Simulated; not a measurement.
# EuCo2Al9, PBE: a self-consistent calculation at fixed positions

Program: an electronic-structure code (development build), plane waves with its own PAW datasets. The cell is a slab in vacuum. It was generated, and needn't be a real material.

## Input

Lengths are in Å, energies in eV and positions fractional. Keys for the starting density, mixing and convergence are left out.

```yaml
crystal:
  lattice:
    - [8.104505, 0.0, 0.0]
    - [0.024834, 3.938257, 0.0]
    - [0.0, 0.0, 18.128803]
  atoms:
    - { symbol: Eu, position: [0.800486, 0.021902, 0.138988] }
    - { symbol: Co, position: [0.268243, 0.016643, 0.278311] }
    - { symbol: Co, position: [0.300537, 0.998813, 0.021391] }
    - { symbol: Al, position: [0.519861, 0.038543, 0.339033] }
    - { symbol: Al, position: [0.025165, 0.048107, 0.327168] }
    - { symbol: Al, position: [0.309482, 0.017473, 0.152229] }
    - { symbol: Al, position: [0.117369, 0.486722, 0.222686] }
    - { symbol: Al, position: [0.123426, 0.501204, 0.063781] }
    - { symbol: Al, position: [0.260496, 0.469386, 0.37254] }
    - { symbol: Al, position: [0.485644, 0.486709, 0.081591] }
    - { symbol: Al, position: [0.469662, 0.553884, 0.228322] }
    - { symbol: Al, position: [0.757991, 0.483919, 0.302477] }
kpoints:
  mp_grid: { grid: [3, 5, 1], shift: [0.5, 0.5, 0.0] }
magnetization:
  spin_polarized: false
scf:
  occupations: { method: fermi_dirac }
  lower_state_search: "off"
hamiltonian:
  pseudopotentials: { kind: paw }
  xc: pbe
basis:
  ecutwfc: 420
```

## Result

- Free energy: -23846.3217 eV per cell, -1987.1935 eV per atom (its zero depends on the PAW datasets)
- Energy extrapolated to zero smearing: -23845.7587 eV per cell
- Valence electrons: 78
- k-points at the start of the run: 8
- Spin: not polarised

Electrons near each atom are the smooth valence density's integral over a sphere (radii in Å: Eu 1.40, Co 1.39, Al 1.40). The spheres may overlap, only waves up to 11 Å⁻¹ are summed, and the values aren't ionic charges.

| Atom | Electrons |
|---|---|
| Eu 1 | 14.64 |
| Co 2 | 17.21 |
| Co 3 | 16.38 |
| Al 4 | 2.02 |
| Al 5 | 2.17 |
| Al 6 | 2.35 |
| Al 7 | 2.14 |
| Al 8 | 1.93 |
| Al 9 | 1.93 |
| Al 10 | 1.99 |
| Al 11 | 2.15 |
| Al 12 | 1.88 |

Long-wave Fourier components of the smooth valence density, as its integral over the cell times exp(-iG·r), in electrons:

| h k l | d, Å | Re | Im |
|---|---|---|---|
| 0 0 1 | 18.129 | 26.3 | -51.9 |
| 0 0 2 | 9.064 | -9.53 | -13.6 |
| 1 0 0 | 8.104 | -4.33 | -23.3 |
| 1 0 1 | 7.399 | -13.3 | -4.95 |
| 1 0 -1 | 7.399 | 8.48 | -6.10 |
| 0 0 3 | 6.043 | 14.2 | -0.74 |
| 1 0 2 | 6.042 | 8.59 | -4.74 |
| 1 0 -2 | 6.042 | -15.4 | 0.19 |
| 1 0 3 | 4.845 | 3.35 | -30.6 |
| 1 0 -3 | 4.845 | -18.9 | -28.9 |
| 0 0 4 | 4.532 | 10.0 | -17.2 |
| 2 0 0 | 4.052 | -33.6 | 17.4 |
| 1 0 4 | 3.956 | -26.5 | -26.9 |
| 1 0 -4 | 3.956 | 11.4 | -35.6 |

This state isn't known to be the ground state.
